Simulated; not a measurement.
# KZn4As3, r2SCAN: a self-consistent calculation at fixed positions

Program: an electronic-structure code (development build), plane waves with its own PAW datasets. The cell is a known structure type with other elements put in, then strained and with its atoms displaced. It was generated, and needn't be a real material.

## Input

Lengths are in Å, energies in eV and positions fractional. Keys for the starting density, mixing and convergence are left out.

```yaml
crystal:
  lattice:
    - [4.329736, 0.054855, 0.095834]
    - [0.054855, 4.099463, 0.018543]
    - [0.229775, 0.04446, 9.761582]
  atoms:
    - { symbol: K, position: [0.992337, 0.017418, 0.505198] }
    - { symbol: Zn, position: [0.020205, 0.534485, 0.157188] }
    - { symbol: Zn, position: [0.480352, 0.001061, 0.168146] }
    - { symbol: Zn, position: [0.003504, 0.494305, 0.846074] }
    - { symbol: Zn, position: [0.472343, 0.011315, 0.838464] }
    - { symbol: As, position: [0.475905, 0.498755, 0.302637] }
    - { symbol: As, position: [0.478889, 0.510783, 0.697425] }
    - { symbol: As, position: [0.002813, 0.98672, 0.986831] }
kpoints:
  mp_grid: { grid: [4, 5, 2], shift: [0.0, 0.5, 0.0] }
magnetization:
  spin_polarized: false
scf:
  occupations: { method: fermi_dirac }
  lower_state_search: "off"
hamiltonian:
  pseudopotentials: { kind: paw }
  xc: r2scan
basis:
  ecutwfc: 500
```

## Result

- Free energy: -29441.4623 eV per cell, -3680.1828 eV per atom (its zero depends on the PAW datasets)
- Energy extrapolated to zero smearing: -29441.4557 eV per cell
- Valence electrons: 102
- k-points at the start of the run: 22
- Spin: not polarised

Electrons near each atom are the smooth valence density's integral over a sphere (radii in Å: K 1.40, Zn 1.40, As 1.40). The spheres may overlap, only waves up to 11 Å⁻¹ are summed, and the values aren't ionic charges.

| Atom | Electrons |
|---|---|
| K 1 | 7.80 |
| Zn 2 | 11.22 |
| Zn 3 | 11.26 |
| Zn 4 | 11.35 |
| Zn 5 | 11.36 |
| As 6 | 14.19 |
| As 7 | 14.18 |
| As 8 | 14.34 |

Long-wave Fourier components of the smooth valence density, as its integral over the cell times exp(-iG·r), in electrons:

| h k l | d, Å | Re | Im |
|---|---|---|---|
| 0 0 1 | 9.754 | 21.2 | 1.12 |
| 0 0 2 | 4.877 | -18.3 | 2.19 |
| 1 0 0 | 4.325 | -5.54 | -7.79 |
| 0 1 0 | 4.098 | -5.65 | 2.01 |
| 1 0 1 | 4.022 | 13.6 | -0.32 |
| 1 0 -1 | 3.889 | 14.8 | -2.98 |
| 0 1 1 | 3.789 | 13.8 | 2.82 |
| 0 1 -1 | 3.767 | 10.6 | 1.07 |
| 1 0 2 | 3.312 | 34.5 | 5.58 |
| 0 0 3 | 3.251 | -12.0 | 4.77 |
| 1 0 -2 | 3.165 | 33.9 | 2.83 |
| 0 1 2 | 3.150 | 32.8 | 0.84 |
| 0 1 -2 | 3.125 | 27.0 | -1.88 |
| 1 1 0 | 3.014 | 2.18 | 3.52 |

This state isn't known to be the ground state.
